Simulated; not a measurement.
# Lu4In4Ni4, PBE: a self-consistent calculation at fixed positions

Program: an electronic-structure code (development build), plane waves with its own PAW datasets. The cell is a crystal's, with a point defect. It was generated, and needn't be a real material.

## Input

Lengths are in Å, energies in eV and positions fractional. Keys for the starting density, mixing and convergence are left out.

```yaml
crystal:
  lattice:
    - [7.077267, 0.01894, 0.020064]
    - [0.011335, 4.088993, -0.042649]
    - [0.024653, -0.087565, 8.495047]
  atoms:
    - { symbol: Lu, position: [0.022178, 0.327346, 0.806138] }
    - { symbol: Lu, position: [0.475338, 0.731064, 0.325271] }
    - { symbol: In, position: [0.506405, 0.250559, 0.669978] }
    - { symbol: Lu, position: [0.975427, 0.762238, 0.161383] }
    - { symbol: In, position: [0.132648, 0.291627, 0.400626] }
    - { symbol: In, position: [0.337036, 0.740634, 0.914766] }
    - { symbol: In, position: [0.647765, 0.349578, 0.081659] }
    - { symbol: Lu, position: [0.878851, 0.73907, 0.558456] }
    - { symbol: Ni, position: [0.719798, 0.250003, 0.362765] }
    - { symbol: Ni, position: [0.789072, 0.702322, 0.907476] }
    - { symbol: Ni, position: [0.222106, 0.198384, 0.126021] }
    - { symbol: Ni, position: [0.262155, 0.703288, 0.636044] }
kpoints:
  mp_grid: { grid: [3, 5, 2], shift: [0.5, 0.0, 0.0] }
magnetization:
  spin_polarized: false
scf:
  occupations: { method: fermi_dirac }
  lower_state_search: "off"
hamiltonian:
  pseudopotentials: { kind: paw }
  xc: pbe
basis:
  ecutwfc: 420
```

## Result

- Free energy: -104681.4740 eV per cell, -8723.4562 eV per atom (its zero depends on the PAW datasets)
- Energy extrapolated to zero smearing: -104681.3401 eV per cell
- Valence electrons: 224
- k-points at the start of the run: 16
- Spin: not polarised

Electrons near each atom are the smooth valence density's integral over a sphere (radii in Å: Lu 1.40, In 1.40, Ni 1.38). The spheres may overlap, only waves up to 11 Å⁻¹ are summed, and the values aren't ionic charges.

| Atom | Electrons |
|---|---|
| Lu 1 | 23.04 |
| Lu 2 | 22.89 |
| In 3 | 11.42 |
| Lu 4 | 23.03 |
| In 5 | 11.70 |
| In 6 | 11.58 |
| In 7 | 11.72 |
| Lu 8 | 22.96 |
| Ni 9 | 17.65 |
| Ni 10 | 17.82 |
| Ni 11 | 17.67 |
| Ni 12 | 17.71 |

Long-wave Fourier components of the smooth valence density, as the integral over the cell of the density times exp(-iG·r), in electrons:

| h k l | d, Å | Re | Im |
|---|---|---|---|
| 0 0 1 | 8.494 | -2.86 | -9.58 |
| 1 0 0 | 7.077 | 25.3 | 3.41 |
| 1 0 1 | 5.453 | 16.6 | 11.4 |
| 1 0 -1 | 5.421 | 5.50 | -18.8 |
| 0 0 2 | 4.247 | -12.2 | -2.25 |
| 0 1 0 | 4.088 | -24.3 | 24.6 |
| 0 1 -1 | 3.714 | 2.54 | 6.34 |
| 0 1 1 | 3.654 | -3.86 | -20.7 |
| 1 0 2 | 3.651 | -20.0 | -0.73 |
| 1 0 -2 | 3.632 | 24.5 | 32.1 |
| 1 1 0 | 3.549 | -11.1 | -2.98 |
| 2 0 0 | 3.538 | 1.16 | 13.6 |
| 1 -1 0 | 3.532 | 2.83 | -8.41 |
| 1 1 -1 | 3.292 | -11.1 | 0.33 |

This state isn't known to be the ground state. Spin polarisation was switched off, and a magnetic state may lie much lower.
